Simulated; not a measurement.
# Ca4I2P2, a composed functional: a self-consistent calculation at fixed positions

Program: an electronic-structure code (development build), plane waves with its own PAW datasets. The cell is a slab in vacuum. It was generated, and needn't be a real material.

## Input

Lengths are in Å, energies in eV and positions fractional. Keys for the starting density, mixing and convergence are left out.

```yaml
crystal:
  lattice:
    - [7.719719, 0.0, 0.0]
    - [1.177694, -4.161508, 0.0]
    - [0.0, 0.0, 19.703371]
  atoms:
    - { symbol: Ca, position: [0.64983, 0.48883, 0.102983] }
    - { symbol: Ca, position: [0.547925, 0.152829, 0.310081] }
    - { symbol: Ca, position: [0.271357, 0.153592, 0.020149] }
    - { symbol: Ca, position: [0.230969, 0.795413, 0.199963] }
    - { symbol: I, position: [0.965047, 0.80754, 0.073345] }
    - { symbol: I, position: [0.87417, 0.428378, 0.248985] }
    - { symbol: P, position: [0.427965, 0.135792, 0.162547] }
    - { symbol: P, position: [0.327413, 0.711244, 0.337187] }
kpoints:
  mp_grid: { grid: [3, 4, 1], shift: [0.5, 0.5, 0.0] }
magnetization:
  spin_polarized: false
scf:
  occupations: { method: fermi_dirac }
  lower_state_search: "off"
hamiltonian:
  pseudopotentials: { kind: paw }
  xc: { exchange: pbe, correlation: vwn5 }
basis:
  ecutwfc: 420
```

## Result

- Free energy: -24051.6398 eV per cell, -3006.4550 eV per atom (its zero depends on the PAW datasets)
- Energy extrapolated to zero smearing: -24051.5083 eV per cell
- Valence electrons: 84
- k-points at the start of the run: 6
- Spin: not polarised

Electrons near each atom are the smooth valence density's integral over a sphere (radii in Å: Ca 1.40, I 1.40, P 1.39). The spheres may overlap, only waves up to 11 Å⁻¹ are summed, and the values aren't ionic charges.

| Atom | Electrons |
|---|---|
| Ca 1 | 8.39 |
| Ca 2 | 8.45 |
| Ca 3 | 8.33 |
| Ca 4 | 8.56 |
| I 5 | 15.20 |
| I 6 | 15.16 |
| P 7 | 4.56 |
| P 8 | 4.27 |

Long-wave Fourier components of the smooth valence density, as the integral over the cell of the density times exp(-iG·r), in electrons:

| h k l | d, Å | Re | Im |
|---|---|---|---|
| 0 0 1 | 19.703 | 31.9 | -58.3 |
| 0 0 2 | 9.852 | -13.5 | -23.4 |
| 1 0 0 | 7.428 | 6.16 | 0.67 |
| 1 0 1 | 6.950 | 15.0 | -4.73 |
| 1 0 -1 | 6.950 | 5.76 | 0.15 |
| 0 0 3 | 6.568 | 7.91 | -2.79 |
| 1 0 2 | 5.931 | 5.51 | -18.1 |
| 1 0 -2 | 5.931 | 1.15 | 3.57 |
| 0 0 4 | 4.926 | 8.82 | -20.9 |
| 1 0 3 | 4.920 | -3.64 | -3.42 |
| 1 0 -3 | 4.920 | -1.62 | -1.16 |
| 0 1 0 | 4.162 | -2.85 | 1.96 |
| 1 1 0 | 4.143 | 0.95 | -2.00 |
| 1 0 4 | 4.105 | 20.1 | -4.83 |

This state isn't known to be the ground state.
